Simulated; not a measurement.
# Dy2NSe2, PBE: a self-consistent calculation at fixed positions

Program: an electronic-structure code (development build), plane waves with its own PAW datasets. The cell is a stack of two films. It was generated, and needn't be a real material.

## Input

Lengths are in Å, energies in eV and positions fractional. Keys for the starting density, mixing and convergence are left out.

```yaml
crystal:
  lattice:
    - [3.667712, 0.08022, -0.054146]
    - [-1.764383, 3.252809, 0.116789]
    - [-0.158745, 0.303719, 10.25061]
  atoms:
    - { symbol: Dy, position: [0.970558, 0.405616, 0.173669] }
    - { symbol: "N", position: [0.483804, 0.100053, 0.060444] }
    - { symbol: Se, position: [0.472728, 0.077658, 0.782606] }
    - { symbol: Se, position: [0.072393, 0.356754, 0.468226] }
    - { symbol: Dy, position: [0.756957, 0.693744, 0.614017] }
kpoints:
  mp_grid: { grid: [6, 6, 2], shift: [0.5, 0.5, 0.5] }
magnetization:
  spin_polarized: false
scf:
  occupations: { method: fermi_dirac, width: 0.047 }
  lower_state_search: "off"
hamiltonian:
  pseudopotentials: { kind: paw }
  xc: pbe
basis:
  ecutwfc: 420
```

## Result

- Free energy: -32528.2190 eV per cell, -6505.6438 eV per atom (its zero depends on the PAW datasets)
- Energy extrapolated to zero smearing: -32527.9900 eV per cell
- Valence electrons: 77
- k-points at the start of the run: 36
- Spin: not polarised

Electrons near each atom are the smooth valence density's integral over a sphere (radii in Å: Dy 1.40, N 1.02, Se 1.40). The spheres may overlap, only waves up to 11 Å⁻¹ are summed, and the values aren't ionic charges.

| Atom | Electrons |
|---|---|
| Dy 1 | 18.06 |
| N 2 | 4.60 |
| Se 3 | 14.97 |
| Se 4 | 15.27 |
| Dy 5 | 18.20 |

Long-wave Fourier components of the smooth valence density, as its integral over the cell times exp(-iG·r), in electrons:

| h k l | d, Å | Re | Im |
|---|---|---|---|
| 0 0 1 | 10.235 | -13.0 | 5.93 |
| 0 0 2 | 5.117 | -3.75 | -22.1 |
| 0 0 3 | 3.412 | -21.1 | -6.49 |
| 0 1 0 | 3.286 | -9.87 | -11.6 |
| 1 0 0 | 3.262 | 9.10 | 8.48 |
| 0 1 1 | 3.183 | -2.03 | 9.75 |
| 1 -1 0 | 3.142 | -13.9 | 1.93 |
| 1 0 1 | 3.108 | -15.6 | -26.9 |
| 1 0 -1 | 3.108 | -4.18 | 17.8 |
| 0 1 -1 | 3.078 | 21.5 | -23.2 |
| 1 -1 -1 | 3.051 | -31.8 | -19.2 |
| 1 -1 1 | 2.958 | -0.42 | 3.16 |
| 0 1 2 | 2.841 | 2.08 | 12.7 |
| 1 0 2 | 2.751 | 24.7 | -10.5 |

This state isn't known to be the ground state.
